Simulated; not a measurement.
# OAlH3, r2SCAN: a self-consistent calculation at fixed positions

Program: an electronic-structure code (development build), plane waves with its own PAW datasets. The system is an isolated atom, molecule or cluster in a periodic box.

## Input

Lengths are in Å, energies in eV and positions fractional. Keys for the starting density, mixing and convergence are left out.

```yaml
crystal:
  lattice:
    - [11.122202, 0.0, 0.0]
    - [0.0, 10.739257, 0.0]
    - [0.0, 0.0, 9.253225]
  atoms:
    - { symbol: O, position: [0.39592506, 0.473869234, 0.554711387] }
    - { symbol: Al, position: [0.562915622, 0.492796225, 0.509761273] }
    - { symbol: H, position: [0.370462231, 0.400285063, 0.509545691] }
    - { symbol: H, position: [0.622303264, 0.61632768, 0.5333798] }
    - { symbol: H, position: [0.629537769, 0.38367232, 0.445288613] }
kpoints:
  mp_grid: { grid: [1, 1, 1], shift: [0.0, 0.0, 0.0] }
magnetization:
  spin_polarized: false
scf:
  occupations: { method: fermi_dirac, width: 0.0606 }
  lower_state_search: "off"
hamiltonian:
  pseudopotentials: { kind: paw }
  xc: r2scan
basis:
  ecutwfc: 500
```

## Result

- Free energy: -1156.0831 eV per cell, -231.2166 eV per atom (its zero depends on the PAW datasets)
- Energy extrapolated to zero smearing: -1156.0831 eV per cell
- Valence electrons: 12
- k-points at the start of the run: 1
- Spin: not polarised

Electrons near each atom are the smooth valence density's integral over a sphere (radii in Å: O 0.95, Al 1.40, H 0.66). The spheres may overlap, only waves up to 11 Å⁻¹ are summed, and the values aren't ionic charges.

| Atom | Electrons |
|---|---|
| O 1 | 5.85 |
| Al 2 | 2.50 |
| H 3 | 1.14 |
| H 4 | 0.73 |
| H 5 | 0.72 |

Long-wave Fourier components of the smooth valence density, as its integral over the cell times exp(-iG·r), in electrons:

| h k l | d, Å | Re | Im |
|---|---|---|---|
| 1 0 0 | 11.122 | -9.06 | -1.98 |
| 0 1 0 | 10.739 | -10.6 | -1.55 |
| 0 0 1 | 9.253 | -10.8 | 2.14 |
| 1 1 0 | 7.726 | 7.22 | 3.43 |
| 1 -1 0 | 7.726 | 8.89 | 1.12 |
| 1 0 1 | 7.113 | 9.57 | 0.13 |
| 1 0 -1 | 7.113 | 6.77 | 3.49 |
| 0 1 1 | 7.010 | 9.51 | -0.68 |
| 0 1 -1 | 7.010 | 9.62 | 3.45 |
| 1 1 1 | 5.930 | -7.79 | -2.01 |
| 1 1 -1 | 5.930 | -5.18 | -4.19 |
| 1 -1 1 | 5.930 | -9.36 | 1.10 |
| 1 -1 -1 | 5.930 | -6.72 | -3.18 |
| 2 0 0 | 5.561 | 2.45 | 3.22 |

This state isn't known to be the ground state.
